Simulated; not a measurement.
# SbRhMn, PBE: a self-consistent calculation at fixed positions

Program: an electronic-structure code (development build), plane waves with its own PAW datasets. The cell is disordered. It was generated, and needn't be a real material.

## Input

Lengths are in Å, energies in eV and positions fractional. Keys for the starting density, mixing and convergence are left out.

```yaml
crystal:
  lattice:
    - [3.796761, 0.651006, -0.336503]
    - [0.473653, 4.061561, -0.387536]
    - [-0.46594, -0.082281, 4.280018]
  atoms:
    - { symbol: Sb, position: [0.380145, 0.902141, 0.259892] }
    - { symbol: Rh, position: [0.052248, 0.530202, 0.565582] }
    - { symbol: Mn, position: [0.709998, 0.274981, 0.964613] }
kpoints:
  mp_grid: { grid: [5, 5, 4], shift: [0.5, 0.5, 0.5] }
magnetization:
  spin_polarized: false
scf:
  occupations: { method: fermi_dirac, width: 0.0727 }
  lower_state_search: "off"
hamiltonian:
  pseudopotentials: { kind: paw }
  xc: pbe
basis:
  ecutwfc: 420
```

## Result

- Free energy: -16783.6338 eV per cell, -5594.5446 eV per atom (its zero depends on the PAW datasets)
- Energy extrapolated to zero smearing: -16783.5447 eV per cell
- Valence electrons: 47
- k-points at the start of the run: 50
- Spin: not polarised

Electrons near each atom are the smooth valence density's integral over a sphere (radii in Å: Sb 1.40, Rh 1.40, Mn 1.40). The spheres may overlap, only waves up to 11 Å⁻¹ are summed, and the values aren't ionic charges.

| Atom | Electrons |
|---|---|
| Sb 1 | 13.05 |
| Rh 2 | 16.01 |
| Mn 3 | 14.10 |

Long-wave Fourier components of the smooth valence density, as its integral over the cell times exp(-iG·r), in electrons:

| h k l | d, Å | Re | Im |
|---|---|---|---|
| 0 0 1 | 4.211 | -0.94 | -3.08 |
| 0 1 0 | 3.923 | -5.77 | -3.18 |
| 1 0 0 | 3.650 | 1.37 | 0.20 |
| 1 1 0 | 3.128 | -0.89 | -2.51 |
| 1 0 -1 | 3.022 | -4.62 | 3.43 |
| 0 1 -1 | 2.981 | 1.10 | -0.40 |
| 1 1 -1 | 2.797 | 27.9 | -3.49 |
| 0 1 1 | 2.771 | 13.2 | -22.4 |
| 1 0 1 | 2.554 | -15.8 | 20.3 |
| 1 -1 0 | 2.371 | -23.3 | -3.27 |
| 1 1 1 | 2.298 | 6.37 | -2.06 |
| 1 -1 -1 | 2.126 | 0.46 | -5.67 |
| 0 0 2 | 2.106 | 5.91 | -1.15 |
| 1 -1 1 | 2.011 | -0.80 | -2.09 |

This state isn't known to be the ground state.
